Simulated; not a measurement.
# B2Rh6Dy2, PBE: a self-consistent calculation at fixed positions

Program: an electronic-structure code (development build), plane waves with its own PAW datasets. The cell is disordered. It was generated, and needn't be a real material.

## Input

Lengths are in Å, energies in eV and positions fractional. Keys for the starting density, mixing and convergence are left out.

```yaml
crystal:
  lattice:
    - [5.697317, 0.097924, 1.094357]
    - [0.60644, 5.630831, 0.014702]
    - [0.304627, -0.013192, 5.222276]
  atoms:
    - { symbol: B, position: [0.568539, 0.371834, 0.589786] }
    - { symbol: B, position: [0.263722, 0.973057, 0.280919] }
    - { symbol: Rh, position: [0.093299, 0.682833, 0.734101] }
    - { symbol: Rh, position: [0.024384, 0.721922, 0.226822] }
    - { symbol: Rh, position: [0.309503, 0.176998, 0.920037] }
    - { symbol: Rh, position: [0.120621, 0.330481, 0.434914] }
    - { symbol: Rh, position: [0.822151, 0.155066, 0.237827] }
    - { symbol: Rh, position: [0.846799, 0.086555, 0.753942] }
    - { symbol: Dy, position: [0.569141, 0.534696, 0.03351] }
    - { symbol: Dy, position: [0.55227, 0.825215, 0.538115] }
kpoints:
  mp_grid: { grid: [3, 3, 4], shift: [0.0, 0.0, 0.0] }
magnetization:
  spin_polarized: false
scf:
  occupations: { method: fermi_dirac }
  lower_state_search: "off"
hamiltonian:
  pseudopotentials: { kind: paw }
  xc: pbe
basis:
  ecutwfc: 420
```

## Result

- Free energy: -59931.2816 eV per cell, -5993.1282 eV per atom (its zero depends on the PAW datasets)
- Energy extrapolated to zero smearing: -59930.4742 eV per cell
- Valence electrons: 148
- k-points at the start of the run: 19
- Spin: not polarised

Electrons near each atom are the smooth valence density's integral over a sphere (radii in Å: B 1.15, Rh 1.40, Dy 1.40). The spheres may overlap, only waves up to 11 Å⁻¹ are summed, and the values aren't ionic charges.

| Atom | Electrons |
|---|---|
| B 1 | 2.52 |
| B 2 | 2.73 |
| Rh 3 | 16.22 |
| Rh 4 | 16.37 |
| Rh 5 | 16.18 |
| Rh 6 | 16.38 |
| Rh 7 | 16.36 |
| Rh 8 | 16.28 |
| Dy 9 | 18.01 |
| Dy 10 | 18.18 |

Long-wave Fourier components of the smooth valence density, as its integral over the cell times exp(-iG·r), in electrons:

| h k l | d, Å | Re | Im |
|---|---|---|---|
| 0 1 0 | 5.619 | 3.48 | -0.41 |
| 1 0 0 | 5.581 | 12.9 | 2.39 |
| 0 0 1 | 5.070 | -0.74 | 0.80 |
| 1 0 1 | 4.320 | -3.19 | -7.49 |
| 1 1 0 | 4.232 | 4.46 | 7.29 |
| 0 1 -1 | 3.811 | -4.83 | -16.7 |
| 1 -1 0 | 3.734 | 3.63 | 15.4 |
| 0 1 1 | 3.719 | -11.5 | -0.71 |
| 1 1 1 | 3.557 | 14.9 | 0.46 |
| 1 0 -1 | 3.363 | -14.4 | 7.00 |
| 1 -1 1 | 3.306 | 16.4 | -31.4 |
| 1 1 -1 | 3.009 | 23.1 | 7.43 |
| 0 2 0 | 2.810 | -21.7 | -22.5 |
| 2 0 0 | 2.791 | 13.8 | -15.2 |

This state isn't known to be the ground state.
